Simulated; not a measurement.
# Br8FeTi2, a composed functional: a self-consistent calculation at fixed positions

Program: an electronic-structure code (development build), plane waves with its own PAW datasets. The cell is a known structure type with other elements put in, at an estimated volume. It was generated, and needn't be a real material.

## Input

Lengths are in Å, energies in eV and positions fractional. Keys for the starting density, mixing and convergence are left out.

```yaml
crystal:
  lattice:
    - [6.29035373, 4.00954164, 0.0]
    - [6.29035373, -4.00954164, 0.0]
    - [0.55835669, 0.0, -7.14235636]
  atoms:
    - { symbol: Br, position: [0.32913, 0.90189, 0.84934] }
    - { symbol: Br, position: [0.09811, 0.67087, 0.15066] }
    - { symbol: Br, position: [0.67087, 0.09811, 0.15066] }
    - { symbol: Br, position: [0.90189, 0.32913, 0.84934] }
    - { symbol: Br, position: [0.38762, 0.38762, 0.7043] }
    - { symbol: Br, position: [0.61238, 0.61238, 0.2957] }
    - { symbol: Fe, position: [0.0, 0.0, 0.0] }
    - { symbol: Br, position: [0.166, 0.166, 0.3671] }
    - { symbol: Br, position: [0.834, 0.834, 0.6329] }
    - { symbol: Ti, position: [0.21083, 0.21083, 0.6681] }
    - { symbol: Ti, position: [0.78917, 0.78917, 0.3319] }
kpoints:
  mp_grid: { grid: [3, 3, 3], shift: [0.5, 0.5, 0.0] }
magnetization:
  spin_polarized: false
scf:
  occupations: { method: fermi_dirac }
  lower_state_search: "off"
hamiltonian:
  pseudopotentials: { kind: paw }
  xc:
    exchange: { pbe: { weight: 1.0, kappa: 1.264, mu: 0.1798 } }
    correlation: lda
basis:
  ecutwfc: 420
```

## Result

- Free energy: -31968.8851 eV per cell, -2906.2623 eV per atom (its zero depends on the PAW datasets)
- Energy extrapolated to zero smearing: -31968.6717 eV per cell
- Valence electrons: 96
- k-points at the start of the run: 10
- Spin: not polarised

Electrons near each atom are the smooth valence density's integral over a sphere (radii in Å: Br 1.40, Fe 1.40, Ti 1.40). The spheres may overlap, only waves up to 11 Å⁻¹ are summed, and the values aren't ionic charges.

| Atom | Electrons |
|---|---|
| Br 1 | 6.18 |
| Br 2 | 6.18 |
| Br 3 | 6.18 |
| Br 4 | 6.18 |
| Br 5 | 6.18 |
| Br 6 | 6.18 |
| Fe 7 | 15.50 |
| Br 8 | 6.18 |
| Br 9 | 6.18 |
| Ti 10 | 11.23 |
| Ti 11 | 11.23 |

Long-wave Fourier components of the smooth valence density, as its integral over the cell times exp(-iG·r), in electrons:

| h k l | d, Å | Re | Im |
|---|---|---|---|
| 0 0 1 | 7.142 | 6.92 | 0.00 |
| 1 0 0 | 6.756 | 20.9 | 0.00 |
| 0 1 0 | 6.756 | 20.9 | 0.00 |
| 1 1 0 | 6.271 | -4.67 | 0.00 |
| 1 0 1 | 5.014 | 31.0 | 0.00 |
| 0 1 1 | 5.014 | 31.0 | 0.00 |
| 1 1 1 | 4.906 | 34.3 | 0.00 |
| 1 0 -1 | 4.809 | -5.96 | 0.00 |
| 0 1 -1 | 4.809 | -5.96 | 0.00 |
| 1 1 -1 | 4.540 | 17.8 | 0.00 |
| 1 -1 0 | 4.010 | 32.3 | 0.00 |
| 2 1 0 | 3.707 | -4.29 | 0.00 |
| 1 2 0 | 3.707 | -4.29 | 0.00 |
| 0 0 2 | 3.571 | -7.73 | 0.00 |

This state isn't known to be the ground state.
